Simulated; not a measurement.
# B4F8, PBE: a self-consistent calculation at fixed positions

Program: an electronic-structure code (development build), plane waves with its own PAW datasets. The cell is strained, with displaced atoms. It was generated, and needn't be a real material.

## Input

Lengths are in Å, energies in eV and positions fractional. Keys for the starting density, mixing and convergence are left out.

```yaml
crystal:
  lattice:
    - [5.623717, -0.058414, 0.066938]
    - [-0.069531, 6.587445, 0.015505]
    - [-1.013273, 0.022309, 4.750559]
  atoms:
    - { symbol: B, position: [0.671258, 0.075274, 0.51996] }
    - { symbol: B, position: [0.865744, 0.573008, 2.2e-05] }
    - { symbol: B, position: [0.354386, 0.947872, 0.518424] }
    - { symbol: B, position: [0.132313, 0.439645, 0.002511] }
    - { symbol: F, position: [0.734267, 0.202987, 0.70383] }
    - { symbol: F, position: [0.790976, 0.69965, 0.836171] }
    - { symbol: F, position: [0.258485, 0.777872, 0.302166] }
    - { symbol: F, position: [0.247198, 0.294214, 0.173512] }
    - { symbol: F, position: [0.745347, 0.043253, 0.273664] }
    - { symbol: F, position: [0.745487, 0.530361, 0.230066] }
    - { symbol: F, position: [0.278064, 0.957313, 0.749394] }
    - { symbol: F, position: [0.228037, 0.453317, 0.774727] }
kpoints:
  mp_grid: { grid: [3, 3, 4], shift: [0.5, 0.5, 0.5] }
magnetization:
  spin_polarized: false
scf:
  occupations: { method: fermi_dirac }
  lower_state_search: "off"
hamiltonian:
  pseudopotentials: { kind: paw }
  xc: pbe
basis:
  ecutwfc: 420
```

## Result

- Free energy: -7094.2807 eV per cell, -591.1901 eV per atom (its zero depends on the PAW datasets)
- Energy extrapolated to zero smearing: -7094.2807 eV per cell
- Valence electrons: 68
- k-points at the start of the run: 18
- Spin: not polarised

Electrons near each atom are the smooth valence density's integral over a sphere (radii in Å: B 1.15, F 0.96). The spheres may overlap, only waves up to 11 Å⁻¹ are summed, and the values aren't ionic charges.

| Atom | Electrons |
|---|---|
| B 1 | 5.40 |
| B 2 | 5.62 |
| B 3 | 4.28 |
| B 4 | 4.98 |
| F 5 | 6.90 |
| F 6 | 6.95 |
| F 7 | 6.69 |
| F 8 | 6.82 |
| F 9 | 6.79 |
| F 10 | 6.76 |
| F 11 | 6.84 |
| F 12 | 6.84 |

Long-wave Fourier components of the smooth valence density, as its integral over the cell times exp(-iG·r), in electrons:

| h k l | d, Å | Re | Im |
|---|---|---|---|
| 0 1 0 | 6.586 | -0.97 | -0.69 |
| 1 0 0 | 5.513 | 0.64 | 0.05 |
| 0 0 1 | 4.762 | 3.22 | 0.11 |
| 1 -1 0 | 4.269 | -7.66 | -0.72 |
| 1 1 0 | 4.188 | -6.10 | 1.77 |
| 1 0 -1 | 4.016 | 3.43 | -1.58 |
| 0 1 1 | 3.869 | -10.2 | 1.54 |
| 0 1 -1 | 3.850 | -11.8 | -0.76 |
| 1 -1 -1 | 3.458 | 8.61 | 0.50 |
| 1 1 -1 | 3.401 | -10.0 | 2.12 |
| 1 0 1 | 3.297 | 6.68 | 0.11 |
| 0 2 0 | 3.293 | 4.17 | -1.01 |
| 1 -1 1 | 2.958 | 11.4 | -3.58 |
| 1 1 1 | 2.939 | -11.9 | -2.88 |

This state isn't known to be the ground state.
